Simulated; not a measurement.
# Nb2Al2, RPBE: a self-consistent calculation at fixed positions

Program: an electronic-structure code (development build), plane waves with its own PAW datasets. The cell is a known structure type with other elements put in, at an estimated volume. It was generated, and needn't be a real material.

## Input

Lengths are in Å, energies in eV and positions fractional. Keys for the starting density, mixing and convergence are left out.

```yaml
crystal:
  lattice:
    - [2.948541, 0.0, 0.0]
    - [-1.474271, 2.553517, 0.0]
    - [-1.474271, 0.851172, 7.875739]
  atoms:
    - { symbol: Nb, position: [0.2092, 0.7908, 0.6276] }
    - { symbol: Nb, position: [0.7908, 0.2092, 0.3724] }
    - { symbol: Al, position: [0.3917, 0.6083, 0.1751] }
    - { symbol: Al, position: [0.6083, 0.3917, 0.8249] }
kpoints:
  mp_grid: { grid: [7, 7, 3], shift: [0.0, 0.0, 0.5] }
magnetization:
  spin_polarized: false
scf:
  occupations: { method: fermi_dirac }
  lower_state_search: "off"
hamiltonian:
  pseudopotentials: { kind: paw }
  xc: rpbe
basis:
  ecutwfc: 420
```

## Result

- Free energy: -10193.7202 eV per cell, -2548.4301 eV per atom (its zero depends on the PAW datasets)
- Energy extrapolated to zero smearing: -10193.6602 eV per cell
- Valence electrons: 32
- k-points at the start of the run: 44
- Spin: not polarised

Electrons near each atom are the smooth valence density's integral over a sphere (radii in Å: Nb 1.40, Al 1.40). The spheres may overlap, only waves up to 11 Å⁻¹ are summed, and the values aren't ionic charges.

| Atom | Electrons |
|---|---|
| Nb 1 | 12.28 |
| Nb 2 | 12.28 |
| Al 3 | 2.88 |
| Al 4 | 2.88 |

Long-wave Fourier components of the smooth valence density, as its integral over the cell times exp(-iG·r), in electrons:

| h k l | d, Å | Re | Im |
|---|---|---|---|
| 0 0 1 | 7.876 | -14.2 | 0.00 |
| 0 0 2 | 3.938 | -2.18 | 0.00 |
| 0 0 3 | 2.625 | 8.18 | 0.00 |
| 1 0 0 | 2.539 | 2.54 | 0.00 |
| 1 -1 -1 | 2.539 | 2.53 | 0.00 |
| 0 1 0 | 2.539 | 2.54 | 0.00 |
| 1 0 -1 | 2.496 | -9.40 | 0.00 |
| 1 -1 0 | 2.496 | -9.40 | 0.00 |
| 0 1 1 | 2.496 | -9.40 | 0.00 |
| 1 0 1 | 2.344 | 5.14 | 0.00 |
| 1 -1 -2 | 2.344 | 5.14 | 0.00 |
| 0 1 -1 | 2.344 | 5.14 | 0.00 |
| 1 0 -2 | 2.247 | 8.78 | 0.00 |
| 1 -1 1 | 2.247 | 8.78 | 0.00 |

This state isn't known to be the ground state.
